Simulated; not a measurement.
# RuO3La, r2SCAN: a self-consistent calculation at fixed positions

Program: an electronic-structure code (development build), plane waves with its own PAW datasets. The cell is a known structure type with other elements put in, at an estimated volume. It was generated, and needn't be a real material.

## Input

Lengths are in Å, energies in eV and positions fractional. Keys for the starting density, mixing and convergence are left out.

```yaml
crystal:
  lattice:
    - [4.16219809, 0.0, 0.0]
    - [0.0, 4.16219809, 0.0]
    - [0.0, 0.0, 4.16219809]
  atoms:
    - { symbol: Ru, position: [0.0, 0.0, 0.0], spin: 5.0 }
    - { symbol: O, position: [0.5, 0.0, 0.0] }
    - { symbol: O, position: [0.0, 0.5, 0.0] }
    - { symbol: O, position: [0.0, 0.0, 0.5] }
    - { symbol: La, position: [0.5, 0.5, 0.5] }
kpoints:
  mp_grid: { grid: [4, 4, 4], shift: [0.0, 0.0, 0.0] }
magnetization:
  spin_polarized: true
scf:
  occupations: { method: fermi_dirac, width: 0.0519 }
  lower_state_search: "off"
hamiltonian:
  pseudopotentials: { kind: paw }
  xc: r2scan
basis:
  ecutwfc: 500
```

## Result

- Free energy: -13863.7417 eV per cell, -2772.7483 eV per atom (its zero depends on the PAW datasets)
- Energy extrapolated to zero smearing: -13863.7325 eV per cell
- Valence electrons: 45
- k-points at the start of the run: 10
- Spin: collinear
- Total spin moment of the cell: about 1.3 μB

Electrons near each atom are the smooth valence density's integral over a sphere (radii in Å: Ru 1.40, O 0.95, La 1.40). The spheres may overlap, only waves up to 11 Å⁻¹ are summed, and the values aren't ionic charges. The spin moments are the program's own, from other spheres that don't overlap.

| Atom | Electrons | Spin moment, μB |
|---|---|---|
| Ru 1 | 15.24 | 0.92 |
| O 2 | 5.65 | 0.07 |
| O 3 | 5.65 | 0.07 |
| O 4 | 5.65 | 0.07 |
| La 5 | 7.94 | -0.02 |

Long-wave Fourier components of the smooth valence density, as the integral over the cell of the density times exp(-iG·r), in electrons:

| h k l | d, Å | Re | Im |
|---|---|---|---|
| 0 0 1 | 4.162 | 11.2 | 0.00 |
| 0 1 0 | 4.162 | 11.2 | 0.00 |
| 1 0 0 | 4.162 | 11.2 | 0.00 |
| 0 1 1 | 2.943 | 8.71 | 0.00 |
| 0 1 -1 | 2.943 | 8.71 | 0.00 |
| 1 0 1 | 2.943 | 8.71 | 0.00 |
| 1 0 -1 | 2.943 | 8.71 | 0.00 |
| 1 1 0 | 2.943 | 8.71 | 0.00 |
| 1 -1 0 | 2.943 | 8.71 | 0.00 |
| 1 1 1 | 2.403 | -6.23 | 0.00 |
| 1 1 -1 | 2.403 | -6.23 | 0.00 |
| 1 -1 1 | 2.403 | -6.23 | 0.00 |
| 1 -1 -1 | 2.403 | -6.23 | 0.00 |
| 0 0 2 | 2.081 | 17.3 | 0.00 |

This state isn't known to be the ground state.
